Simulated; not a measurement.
# Li6P2, a composed functional: a self-consistent calculation at fixed positions

Program: an electronic-structure code (development build), plane waves with its own PAW datasets. The cell matches entry 2212780 of the Crystallography Open Database, at 1.038 times its volume per atom.

## Input

Lengths are in Å, energies in eV and positions fractional. Keys for the starting density, mixing and convergence are left out.

```yaml
crystal:
  lattice:
    - [4.28203327, 0.0, 0.0]
    - [-2.14101663, 3.70835463, 0.0]
    - [0.0, 0.0, 7.65208641]
  atoms:
    - { symbol: Li, position: [0.0, 0.0, 0.25] }
    - { symbol: Li, position: [0.0, 0.0, 0.75] }
    - { symbol: Li, position: [0.3333, 0.6667, 0.5839] }
    - { symbol: Li, position: [0.6666, 0.3333, 0.0839] }
    - { symbol: Li, position: [0.3333, 0.6667, 0.9161] }
    - { symbol: Li, position: [0.6667, 0.3334, 0.4161] }
    - { symbol: P, position: [0.3333, 0.6667, 0.25] }
    - { symbol: P, position: [0.6666, 0.3333, 0.75] }
kpoints:
  mp_grid: { grid: [5, 5, 3], shift: [0.0, 0.0, 0.0] }
magnetization:
  spin_polarized: false
scf:
  occupations: { method: tetrahedron }
  lower_state_search: "off"
hamiltonian:
  pseudopotentials: { kind: paw }
  xc: { exchange: { rpw86: 0.84, b88: 0.16 }, correlation: vwn5 }
basis:
  ecutwfc: 420
```

## Result

- Free energy: -2823.3417 eV per cell, -352.9177 eV per atom (its zero depends on the PAW datasets)
- Valence electrons: 28
- k-points at the start of the run: 38
- Spin: not polarised

Electrons near each atom are the smooth valence density's integral over a sphere (radii in Å: Li 1.40, P 1.39). The spheres may overlap, only waves up to 11 Å⁻¹ are summed, and the values aren't ionic charges.

| Atom | Electrons |
|---|---|
| Li 1 | 2.88 |
| Li 2 | 2.88 |
| Li 3 | 2.70 |
| Li 4 | 2.70 |
| Li 5 | 2.70 |
| Li 6 | 2.70 |
| P 7 | 4.60 |
| P 8 | 4.60 |

Long-wave Fourier components of the smooth valence density, as its integral over the cell times exp(-iG·r), in electrons:

| h k l | d, Å | Re | Im |
|---|---|---|---|
| 0 0 2 | 3.826 | -6.08 | 0.00 |
| 0 1 0 | 3.708 | -2.88 | 0.00 |
| 1 0 0 | 3.708 | -2.88 | 0.00 |
| 1 -1 0 | 3.708 | -2.89 | 0.00 |
| 0 1 1 | 3.337 | 0.70 | 0.00 |
| 0 1 -1 | 3.337 | -0.70 | 0.00 |
| 1 0 1 | 3.337 | -0.70 | 0.00 |
| 1 0 -1 | 3.337 | 0.70 | 0.00 |
| 1 -1 1 | 3.337 | 0.70 | 0.00 |
| 1 -1 -1 | 3.337 | -0.70 | 0.00 |
| 0 1 2 | 2.663 | -3.95 | 0.00 |
| 0 1 -2 | 2.663 | -3.95 | 0.00 |
| 1 0 2 | 2.663 | -3.95 | 0.00 |
| 1 0 -2 | 2.663 | -3.95 | 0.00 |

This state isn't known to be the ground state.
